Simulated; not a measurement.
# V2P2Na2O9, a composed functional: a self-consistent calculation at fixed positions

Program: an electronic-structure code (development build), plane waves with its own PAW datasets. The cell is a crystal's, with a point defect. It was generated, and needn't be a real material.

## Input

Lengths are in Å, energies in eV and positions fractional. Keys for the starting density, mixing and convergence are left out.

```yaml
crystal:
  lattice:
    - [6.472676, 0.002237, 0.002211]
    - [0.0029, 8.389604, -0.003737]
    - [-3.008244, -0.003885, 6.372081]
  atoms:
    - { symbol: V, position: [0.771779, 0.272119, 0.052914] }
    - { symbol: V, position: [0.241908, 0.744988, 0.966092] }
    - { symbol: P, position: [0.266375, 0.434376, 0.244271] }
    - { symbol: P, position: [0.750338, 0.930333, 0.745007] }
    - { symbol: Na, position: [0.279746, 0.419642, 0.724101] }
    - { symbol: Na, position: [0.724004, 0.909286, 0.258984] }
    - { symbol: O, position: [0.690577, 0.162191, 0.72894] }
    - { symbol: O, position: [0.257413, 0.668915, 0.244332] }
    - { symbol: O, position: [0.86444, 0.048718, 0.145719] }
    - { symbol: O, position: [0.076057, 0.334979, 0.105524] }
    - { symbol: O, position: [0.93651, 0.846445, 0.888608] }
    - { symbol: O, position: [0.634173, 0.459107, 0.872246] }
    - { symbol: O, position: [0.360425, 0.981798, 0.110204] }
    - { symbol: O, position: [0.429435, 0.163354, 0.903325] }
    - { symbol: O, position: [0.521603, 0.69323, 0.06751] }
kpoints:
  mp_grid: { grid: [3, 2, 3], shift: [0.0, 0.5, 0.5] }
magnetization:
  spin_polarized: false
scf:
  occupations: { method: fermi_dirac }
  lower_state_search: "off"
hamiltonian:
  pseudopotentials: { kind: paw }
  xc: { exchange: r2scan, correlation: pbesol }
basis:
  ecutwfc: 500
```

## Result

- Free energy: -15459.6079 eV per cell, -1030.6405 eV per atom (its zero depends on the PAW datasets)
- Energy extrapolated to zero smearing: -15459.5051 eV per cell
- Valence electrons: 108
- k-points at the start of the run: 9
- Spin: not polarised

Electrons near each atom are the smooth valence density's integral over a sphere (radii in Å: V 1.40, P 1.39, Na 1.40, O 0.95). The spheres may overlap, only waves up to 11 Å⁻¹ are summed, and the values aren't ionic charges.

| Atom | Electrons |
|---|---|
| V 1 | 12.18 |
| V 2 | 12.74 |
| P 3 | 5.85 |
| P 4 | 6.22 |
| Na 5 | 8.30 |
| Na 6 | 8.78 |
| O 7 | 5.44 |
| O 8 | 5.54 |
| O 9 | 5.56 |
| O 10 | 5.96 |
| O 11 | 6.05 |
| O 12 | 5.51 |
| O 13 | 5.33 |
| O 14 | 5.33 |
| O 15 | 5.62 |

Long-wave Fourier components of the smooth valence density, as its integral over the cell times exp(-iG·r), in electrons:

| h k l | d, Å | Re | Im |
|---|---|---|---|
| 0 1 0 | 8.390 | 5.23 | -1.65 |
| 0 0 1 | 6.373 | 50.3 | -4.63 |
| 1 0 0 | 5.854 | -8.23 | 1.79 |
| 1 0 -1 | 5.686 | -1.47 | 5.67 |
| 0 1 -1 | 5.077 | -5.74 | 7.68 |
| 0 1 1 | 5.073 | 11.3 | -6.47 |
| 1 1 0 | 4.801 | 18.3 | 18.6 |
| 1 -1 0 | 4.800 | -12.5 | 20.2 |
| 1 1 -1 | 4.709 | 29.7 | -9.90 |
| 1 -1 -1 | 4.705 | -33.3 | -9.29 |
| 0 2 0 | 4.195 | -10.3 | 11.8 |
| 1 0 1 | 3.611 | -0.25 | -5.26 |
| 0 2 -1 | 3.505 | -15.7 | 2.73 |
| 0 2 1 | 3.502 | -17.8 | 1.31 |

This state isn't known to be the ground state.
